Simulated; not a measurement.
# Co4Tb2, a composed functional: a self-consistent calculation at fixed positions

Program: an electronic-structure code (development build), plane waves with its own PAW datasets. The cell matches entry 1525492 of the Crystallography Open Database, at 0.981 times its volume per atom.

## Input

Lengths are in Å, energies in eV and positions fractional. Keys for the starting density, mixing and convergence are left out.

```yaml
crystal:
  lattice:
    - [5.05771, 0.0, 0.0]
    - [-2.528855, 4.380106, 0.0]
    - [0.0, -2.920067, 4.146855]
  atoms:
    - { symbol: Co, position: [0.5, 0.0, 0.0], spin: 3.0 }
    - { symbol: Co, position: [0.0, 0.5, 0.0], spin: 3.0 }
    - { symbol: Co, position: [0.5, 0.5, 0.0], spin: 3.0 }
    - { symbol: Co, position: [0.5, 0.0, 0.5], spin: 3.0 }
    - { symbol: Tb, position: [0.125, 0.25, 0.375], spin: 6.0 }
    - { symbol: Tb, position: [0.875, 0.75, 0.625], spin: 6.0 }
kpoints:
  mp_grid: { grid: [3, 3, 3], shift: [0, 0, 0] }
magnetization:
  spin_polarized: true
scf:
  occupations: { method: fermi_dirac }
hamiltonian:
  pseudopotentials: { kind: paw }
  xc:
    exchange: pbe
    correlation: pbe
    exx: { coeff: 0.14, omega: 0.114 }
basis:
  ecutwfc: 420
```

## Result

The hybrid ran on the mesh above. Its free energy and density were then corrected to a 4×5×4 mesh, by adding the change that a PBE run showed between the two meshes.

- Free energy: -40389.5809 eV per cell, -6731.5968 eV per atom (its zero depends on the PAW datasets)
- Valence electrons: 106
- k-points at the start of the run: 6
- Spin: collinear
- Total spin moment of the cell: about 8.5 μB

Electrons near each atom are the smooth valence density's integral over a sphere (radii in Å: Co 1.39, Tb 1.40). The spheres may overlap, only waves up to 11 Å⁻¹ are summed, and the values aren't ionic charges. The spin moments are the program's own, from other spheres that don't overlap.

| Atom | Electrons | Spin moment, μB |
|---|---|---|
| Co 1 | 16.81 | -1.44 |
| Co 2 | 16.81 | -1.44 |
| Co 3 | 16.81 | -1.44 |
| Co 4 | 16.81 | -1.43 |
| Tb 5 | 16.92 | 6.40 |
| Tb 6 | 16.92 | 6.40 |

Long-wave Fourier components of the smooth valence density, as its integral over the cell times exp(-iG·r), in electrons:

| h k l | d, Å | Re | Im |
|---|---|---|---|
| 0 0 1 | 4.147 | 8.80 | 0.00 |
| 0 1 -1 | 4.131 | -8.81 | 0.00 |
| 1 0 0 | 4.131 | -8.81 | 0.00 |
| 1 -1 0 | 4.131 | -8.81 | 0.00 |
| 0 1 -2 | 2.536 | -19.8 | 0.00 |
| 1 0 1 | 2.536 | -19.8 | 0.00 |
| 1 -1 -1 | 2.536 | -19.8 | 0.00 |
| 1 1 -1 | 2.529 | 19.7 | 0.00 |
| 1 -2 1 | 2.529 | 19.7 | 0.00 |
| 2 -1 0 | 2.529 | 19.7 | 0.00 |
| 0 1 1 | 2.163 | -32.2 | 0.00 |
| 1 0 -2 | 2.163 | -32.2 | 0.00 |
| 1 -1 2 | 2.163 | -32.2 | 0.00 |
| 1 1 0 | 2.159 | -32.1 | 0.00 |

This state isn't known to be the ground state. An open f shell has many self-consistent states, and a run often ends in a higher one.
